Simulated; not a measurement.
# Sb2I6, r2SCAN with spin-orbit coupling: a self-consistent calculation at fixed positions

Program: an electronic-structure code (development build), plane waves with its own PAW datasets. The cell is strained, with displaced atoms. It was generated, and needn't be a real material.

## Input

Lengths are in Å, energies in eV and positions fractional. Keys for the starting density, mixing and convergence are left out.

```yaml
crystal:
  lattice:
    - [3.360314, 6.238603, 0.024617]
    - [-3.996958, 6.60617, 0.140788]
    - [0.104016, -4.192648, 6.819783]
  atoms:
    - { symbol: Sb, position: [0.205499, 0.129619, 0.522094] }
    - { symbol: Sb, position: [0.856482, 0.881622, 0.491068] }
    - { symbol: I, position: [0.420237, 0.11426, 0.256261] }
    - { symbol: I, position: [0.717757, 0.398323, 0.224635] }
    - { symbol: I, position: [0.086088, 0.711866, 0.173636] }
    - { symbol: I, position: [0.612891, 0.882048, 0.738558] }
    - { symbol: I, position: [0.245231, 0.595043, 0.742798] }
    - { symbol: I, position: [0.897111, 0.250693, 0.724433] }
kpoints:
  mp_grid: { grid: [3, 3, 3], shift: [0.5, 0.0, 0.5] }
magnetization:
  noncollinear: true
  spin_orbit: true
scf:
  occupations: { method: methfessel_paxton, width: 0.0405 }
hamiltonian:
  pseudopotentials: { kind: paw_fr }
  xc: r2scan
basis:
  ecutwfc: 500
```

## Result

- Free energy: -58073.9797 eV per cell, -7259.2475 eV per atom (its zero depends on the PAW datasets)
- Energy extrapolated to zero smearing: -58073.9797 eV per cell
- Valence electrons: 132
- k-points at the start of the run: 14
- Spin: spinor wavefunctions, with every site's spin moment under 0.01 μB

Electrons near each atom are the smooth valence density's integral over a sphere (radii in Å: Sb 1.40, I 1.40). The spheres may overlap, only waves up to 11 Å⁻¹ are summed, and the values aren't ionic charges.

| Atom | Electrons |
|---|---|
| Sb 1 | 12.83 |
| Sb 2 | 12.87 |
| I 3 | 15.07 |
| I 4 | 15.05 |
| I 5 | 15.00 |
| I 6 | 15.07 |
| I 7 | 15.04 |
| I 8 | 15.12 |

Long-wave Fourier components of the smooth valence density, as the integral over the cell of the density times exp(-iG·r), in electrons:

| h k l | d, Å | Re | Im |
|---|---|---|---|
| 0 0 1 | 6.871 | -21.4 | 2.43 |
| 0 1 0 | 6.401 | 12.4 | -1.31 |
| 1 1 -1 | 6.069 | 3.32 | 3.64 |
| 1 0 0 | 5.832 | 8.89 | 1.33 |
| 1 1 0 | 5.493 | -4.12 | 8.98 |
| 0 1 -1 | 5.490 | -13.8 | 4.18 |
| 1 0 -1 | 5.283 | -5.51 | -5.47 |
| 0 1 1 | 4.152 | -25.3 | 8.98 |
| 1 1 -2 | 3.968 | -7.12 | 6.09 |
| 1 0 1 | 3.912 | -5.97 | 4.42 |
| 1 2 -1 | 3.855 | -19.4 | -2.22 |
| 1 -1 0 | 3.664 | -13.7 | -2.54 |
| 2 1 -1 | 3.537 | -16.7 | -6.14 |
| 1 1 1 | 3.503 | 14.5 | 3.85 |

This state isn't known to be the ground state.
